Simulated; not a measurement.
# TiOs, PBE: a self-consistent calculation at fixed positions

Program: an electronic-structure code (development build), plane waves with its own PAW datasets. The cell is a known structure type with other elements put in, then strained and with its atoms displaced. It was generated, and needn't be a real material.

## Input

Lengths are in Å, energies in eV and positions fractional. Keys for the starting density, mixing and convergence are left out.

```yaml
crystal:
  lattice:
    - [3.13995, 0.082036, -0.067316]
    - [0.082036, 3.136617, -0.031134]
    - [-0.067316, -0.031134, 3.107842]
  atoms:
    - { symbol: Ti, position: [0.496407, 0.535698, 0.451035] }
    - { symbol: Os, position: [0.974656, 0.031767, 0.924431] }
kpoints:
  mp_grid: { grid: [6, 6, 6], shift: [0.5, 0.5, 0.0] }
magnetization:
  spin_polarized: false
scf:
  occupations: { method: fermi_dirac }
  lower_state_search: "off"
hamiltonian:
  pseudopotentials: { kind: paw }
  xc: pbe
basis:
  ecutwfc: 420
```

## Result

- Free energy: -13885.5243 eV per cell, -6942.7621 eV per atom (its zero depends on the PAW datasets)
- Energy extrapolated to zero smearing: -13885.5181 eV per cell
- Valence electrons: 28
- k-points at the start of the run: 108
- Spin: not polarised

Electrons near each atom are the smooth valence density's integral over a sphere (radii in Å: Ti 1.40, Os 1.40). The spheres may overlap, only waves up to 11 Å⁻¹ are summed, and the values aren't ionic charges.

| Atom | Electrons |
|---|---|
| Ti 1 | 11.23 |
| Os 2 | 14.90 |

Long-wave Fourier components of the smooth valence density, as its integral over the cell times exp(-iG·r), in electrons:

| h k l | d, Å | Re | Im |
|---|---|---|---|
| 1 0 0 | 3.135 | 1.82 | 1.35 |
| 0 1 0 | 3.133 | 1.94 | -0.20 |
| 0 0 1 | 3.105 | 1.23 | 2.06 |
| 1 1 0 | 2.275 | 11.8 | -1.37 |
| 1 0 -1 | 2.254 | 11.2 | -3.49 |
| 0 1 -1 | 2.226 | 9.44 | -6.57 |
| 0 1 1 | 2.186 | 11.0 | 2.05 |
| 1 -1 0 | 2.161 | 10.5 | 3.31 |
| 1 0 1 | 2.161 | 9.62 | 5.13 |
| 1 1 -1 | 1.875 | 0.04 | -0.06 |
| 1 1 1 | 1.798 | -0.41 | 1.27 |
| 1 -1 -1 | 1.788 | -0.09 | -0.21 |
| 1 -1 1 | 1.760 | -0.78 | 0.76 |
| 2 0 0 | 1.567 | 5.96 | 1.04 |

This state isn't known to be the ground state.
